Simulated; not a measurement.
# W4V2C4, r2SCAN: a self-consistent calculation at fixed positions

Program: an electronic-structure code (development build), plane waves with its own PAW datasets. The cell is a known structure type with other elements put in, at an estimated volume. It was generated, and needn't be a real material.

## Input

Lengths are in Å, energies in eV and positions fractional. Keys for the starting density, mixing and convergence are left out.

```yaml
crystal:
  lattice:
    - [3.033557, 0.0, 0.0]
    - [1.516778, -4.934047, 0.0]
    - [0.0, 0.0, -7.439336]
  atoms:
    - { symbol: W, position: [0.142, 0.716, 0.931] }
    - { symbol: W, position: [0.858, 0.284, 0.431] }
    - { symbol: W, position: [0.858, 0.284, 0.069] }
    - { symbol: W, position: [0.142, 0.716, 0.569] }
    - { symbol: V, position: [0.406, 0.188, 0.75] }
    - { symbol: V, position: [0.594, 0.812, 0.25] }
    - { symbol: C, position: [0.755, 0.49, 0.75] }
    - { symbol: C, position: [0.245, 0.51, 0.25] }
    - { symbol: C, position: [0.5, 0.0, 0.0] }
    - { symbol: C, position: [0.5, 0.0, 0.5] }
kpoints:
  mp_grid: { grid: [6, 4, 3], shift: [0.0, 0.0, 0.5] }
magnetization:
  spin_polarized: false
scf:
  occupations: { method: fermi_dirac }
  lower_state_search: "off"
hamiltonian:
  pseudopotentials: { kind: paw }
  xc: r2scan
basis:
  ecutwfc: 500
```

## Result

- Free energy: -48431.0934 eV per cell, -4843.1093 eV per atom (its zero depends on the PAW datasets)
- Energy extrapolated to zero smearing: -48431.0080 eV per cell
- Valence electrons: 98
- k-points at the start of the run: 28
- Spin: not polarised

Electrons near each atom are the smooth valence density's integral over a sphere (radii in Å: W 1.40, V 1.40, C 1.06). The spheres may overlap, only waves up to 11 Å⁻¹ are summed, and the values aren't ionic charges.

| Atom | Electrons |
|---|---|
| W 1 | 12.82 |
| W 2 | 12.82 |
| W 3 | 12.82 |
| W 4 | 12.82 |
| V 5 | 12.80 |
| V 6 | 12.80 |
| C 7 | 3.88 |
| C 8 | 3.88 |
| C 9 | 4.23 |
| C 10 | 4.23 |

Long-wave Fourier components of the smooth valence density, as its integral over the cell times exp(-iG·r), in electrons:

| h k l | d, Å | Re | Im |
|---|---|---|---|
| 0 1 0 | 4.934 | -0.90 | 0.00 |
| 0 1 1 | 4.112 | 3.01 | 0.00 |
| 0 1 -1 | 4.112 | -3.01 | 0.00 |
| 0 0 2 | 3.720 | 4.24 | 0.00 |
| 0 1 2 | 2.970 | -1.08 | 0.00 |
| 0 1 -2 | 2.970 | -1.08 | 0.00 |
| 1 0 0 | 2.900 | -0.20 | 0.00 |
| 1 1 0 | 2.900 | -0.20 | 0.00 |
| 1 0 1 | 2.702 | 12.9 | 0.00 |
| 1 0 -1 | 2.702 | -12.9 | 0.00 |
| 1 1 1 | 2.702 | -12.9 | 0.00 |
| 1 1 -1 | 2.702 | 12.9 | 0.00 |
| 0 2 0 | 2.467 | -23.5 | 0.00 |
| 0 2 1 | 2.342 | 12.5 | 0.00 |

This state isn't known to be the ground state.
